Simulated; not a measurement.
# Ce2Sn2Ge2, PBE: a self-consistent calculation at fixed positions

Program: an electronic-structure code (development build), plane waves with its own PAW datasets. The cell is a known structure type with other elements put in, at an estimated volume. It was generated, and needn't be a real material.

## Input

Lengths are in Å, energies in eV and positions fractional. Keys for the starting density, mixing and convergence are left out.

```yaml
crystal:
  lattice:
    - [0.0, 4.53217144, 0.0]
    - [4.53217144, 0.0, 0.0]
    - [2.26608522, 2.26608522, -7.80029134]
  atoms:
    - { symbol: Ce, position: [0.5829, 0.5829, 0.8342], spin: 1.0 }
    - { symbol: Ce, position: [0.3329, 0.8329, 0.3342], spin: 1.0 }
    - { symbol: Sn, position: [0.1686, 0.1686, 0.6628] }
    - { symbol: Sn, position: [0.9186, 0.4186, 0.1628] }
    - { symbol: Ge, position: [0.0, 0.0, 0.0] }
    - { symbol: Ge, position: [0.75, 0.25, 0.5] }
kpoints:
  mp_grid: { grid: [4, 4, 3], shift: [0.0, 0.0, 0.5] }
magnetization:
  spin_polarized: true
scf:
  occupations: { method: fermi_dirac, width: 0.1158 }
hamiltonian:
  pseudopotentials: { kind: paw }
  xc: pbe
basis:
  ecutwfc: 420
```

## Result

- Free energy: -33792.1952 eV per cell, -5632.0325 eV per atom (its zero depends on the PAW datasets)
- Energy extrapolated to zero smearing: -33791.8839 eV per cell
- Valence electrons: 80
- k-points at the start of the run: 17
- Spin: collinear
- Total spin moment of the cell: about 2.0 μB

Electrons near each atom are the smooth valence density's integral over a sphere (radii in Å: Ce 1.40, Sn 1.40, Ge 1.40). The spheres may overlap, only waves up to 11 Å⁻¹ are summed, and the values aren't ionic charges. The spin moments are the program's own, from other spheres that don't overlap.

| Atom | Electrons | Spin moment, μB |
|---|---|---|
| Ce 1 | 9.23 | 0.93 |
| Ce 2 | 9.23 | 0.93 |
| Sn 3 | 12.45 | 0.00 |
| Sn 4 | 12.45 | 0.00 |
| Ge 5 | 13.01 | -0.01 |
| Ge 6 | 13.01 | -0.01 |

Long-wave Fourier components of the smooth valence density, as its integral over the cell times exp(-iG·r), in electrons:

| h k l | d, Å | Re | Im |
|---|---|---|---|
| 0 1 0 | 4.352 | 4.76 | -15.8 |
| 0 1 1 | 4.352 | 4.76 | 15.8 |
| 1 0 0 | 4.352 | 15.8 | 4.76 |
| 1 0 1 | 4.352 | 15.8 | -4.76 |
| 0 0 2 | 3.900 | 6.62 | -6.26 |
| 0 1 2 | 3.417 | -4.53 | -7.11 |
| 1 0 2 | 3.417 | 7.11 | -4.53 |
| 0 1 -1 | 3.417 | -4.53 | 7.11 |
| 1 0 -1 | 3.417 | 7.11 | 4.53 |
| 1 1 2 | 2.964 | 15.3 | 21.4 |
| 1 -1 1 | 2.964 | 15.3 | 21.4 |
| 1 -1 -1 | 2.964 | 15.3 | -21.4 |
| 1 1 0 | 2.964 | 15.3 | -21.4 |
| 0 1 3 | 2.570 | 23.2 | 7.98 |

This state isn't known to be the ground state. An open f shell has many self-consistent states, and a run often ends in a higher one.
